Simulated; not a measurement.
# Cl2Ni2, r2SCAN +U: a self-consistent calculation at fixed positions

Program: an electronic-structure code (development build), plane waves with its own PAW datasets. The cell is a known structure type with other elements put in, at an estimated volume. It was generated, and needn't be a real material.

## Input

Lengths are in Å, energies in eV and positions fractional. Keys for the starting density, mixing and convergence are left out.

```yaml
crystal:
  lattice:
    - [2.53240639, 5.06481278, 2.53240639]
    - [2.53240639, 0.0, 2.53240639]
    - [-2.53240639, 0.0, 2.53240639]
  atoms:
    - { symbol: Cl, position: [0.0, 0.5, 0.5] }
    - { symbol: Cl, position: [0.5, 0.5, 0.0] }
    - { symbol: Ni, position: [0.0, 0.0, 0.0], spin: 2.0 }
    - { symbol: Ni, position: [0.5, 0.0, 0.5], spin: 2.0 }
  symmetry: { detect: false, time_reversal: true }
kpoints:
  mp_grid: { grid: [4, 6, 5], shift: [0.5, 0.5, 0.5] }
magnetization:
  spin_polarized: true
scf:
  occupations: { method: fermi_dirac, width: 0.1456 }
  lower_state_search: "off"
hamiltonian:
  pseudopotentials: { kind: paw }
  xc: r2scan
  hubbard:
    projectors: all-electron-ortho-atomic
    sites: [{ species: Ni, l: d, u_eff: 2.49 }]
basis:
  ecutwfc: 500
```

## Result

- Free energy: -13857.6041 eV per cell, -3464.4010 eV per atom (its zero depends on the PAW datasets)
- Energy extrapolated to zero smearing: -13857.6010 eV per cell
- Valence electrons: 50
- k-points at the start of the run: 60
- Spin: collinear
- Total spin moment of the cell: about 2.0 μB

Electrons near each atom are the smooth valence density's integral over a sphere (radii in Å: Cl 1.28, Ni 1.38). The spheres may overlap, only waves up to 11 Å⁻¹ are summed, and the values aren't ionic charges. The spin moments are the program's own, from other spheres that don't overlap.

| Atom | Electrons | Spin moment, μB |
|---|---|---|
| Cl 1 | 6.34 | 0.03 |
| Cl 2 | 6.34 | 0.03 |
| Ni 3 | 17.21 | 0.96 |
| Ni 4 | 17.21 | 0.96 |

Long-wave Fourier components of the smooth valence density, as its integral over the cell times exp(-iG·r), in electrons:

| h k l | d, Å | Re | Im |
|---|---|---|---|
| 1 0 1 | 2.924 | 20.2 | 0.00 |
| 1 0 -1 | 2.924 | 20.2 | 0.00 |
| 2 1 0 | 2.924 | 20.2 | 0.00 |
| 0 1 0 | 2.924 | 20.2 | 0.00 |
| 1 1 1 | 2.532 | 30.3 | 0.00 |
| 1 1 -1 | 2.532 | 30.3 | 0.00 |
| 2 0 0 | 2.532 | 30.1 | 0.00 |
| 0 1 1 | 2.265 | -0.18 | 0.00 |
| 2 1 1 | 2.265 | -0.18 | 0.00 |
| 2 1 -1 | 2.265 | 0.18 | 0.00 |
| 0 1 -1 | 2.265 | 0.18 | 0.00 |
| 0 0 2 | 1.791 | 21.2 | 0.00 |
| 3 1 1 | 1.791 | 21.0 | 0.00 |
| 1 -1 -1 | 1.791 | 21.0 | 0.00 |

This state isn't known to be the ground state.
